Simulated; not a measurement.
# Am2O4, PBE: a self-consistent calculation at fixed positions

Program: an electronic-structure code (development build), plane waves with its own PAW datasets. The cell is a known structure type with other elements put in, at an estimated volume. It was generated, and needn't be a real material.

## Input

Lengths are in Å, energies in eV and positions fractional. Keys for the starting density, mixing and convergence are left out.

```yaml
crystal:
  lattice:
    - [2.70792585, 2.70792585, 0.0]
    - [-2.70792585, 2.70792585, 0.0]
    - [0.0, 0.0, 5.4158517]
  atoms:
    - { symbol: Am, position: [0.0, 0.0, 0.0], spin: 5.0 }
    - { symbol: Am, position: [0.5, 0.5, 0.5], spin: 5.0 }
    - { symbol: O, position: [0.5, 0.0, 0.25] }
    - { symbol: O, position: [0.0, 0.5, 0.75] }
    - { symbol: O, position: [0.5, 0.0, 0.75] }
    - { symbol: O, position: [0.0, 0.5, 0.25] }
kpoints:
  mp_grid: { grid: [5, 5, 4], shift: [0.0, 0.0, 0.0] }
magnetization:
  spin_polarized: true
scf:
  occupations: { method: fermi_dirac }
hamiltonian:
  pseudopotentials: { kind: paw }
  xc: pbe
basis:
  ecutwfc: 420
```

## Result

- Free energy: -33507.2121 eV per cell, -5584.5353 eV per atom (its zero depends on the PAW datasets)
- Energy extrapolated to zero smearing: -33507.1195 eV per cell
- Valence electrons: 58
- k-points at the start of the run: 18
- Spin: collinear
- Total spin moment of the cell: about 10.0 μB

Electrons near each atom are the smooth valence density's integral over a sphere (radii in Å: Am 1.40, O 0.95). The spheres may overlap, only waves up to 11 Å⁻¹ are summed, and the values aren't ionic charges. The spin moments are the program's own, from other spheres that don't overlap.

| Atom | Electrons | Spin moment, μB |
|---|---|---|
| Am 1 | 14.39 | 4.83 |
| Am 2 | 14.39 | 4.83 |
| O 3 | 5.68 | -0.16 |
| O 4 | 5.68 | -0.16 |
| O 5 | 5.68 | -0.16 |
| O 6 | 5.68 | -0.16 |

Long-wave Fourier components of the smooth valence density, as the integral over the cell of the density times exp(-iG·r), in electrons:

| h k l | d, Å | Re | Im |
|---|---|---|---|
| 0 1 1 | 3.127 | 17.9 | 0.00 |
| 0 1 -1 | 3.127 | 17.9 | 0.00 |
| 1 0 1 | 3.127 | 17.9 | 0.00 |
| 1 0 -1 | 3.127 | 17.9 | 0.00 |
| 0 0 2 | 2.708 | -1.71 | 0.00 |
| 1 1 0 | 2.708 | -1.71 | 0.00 |
| 1 -1 0 | 2.708 | -1.71 | 0.00 |
| 0 2 0 | 1.915 | 19.6 | 0.00 |
| 1 1 2 | 1.915 | 19.6 | 0.00 |
| 1 1 -2 | 1.915 | 19.6 | 0.00 |
| 1 -1 2 | 1.915 | 19.6 | 0.00 |
| 1 -1 -2 | 1.915 | 19.6 | 0.00 |
| 2 0 0 | 1.915 | 19.6 | 0.00 |
| 0 1 3 | 1.633 | 5.42 | 0.00 |

This state isn't known to be the ground state. An open f shell has many self-consistent states, and a run often ends in a higher one.
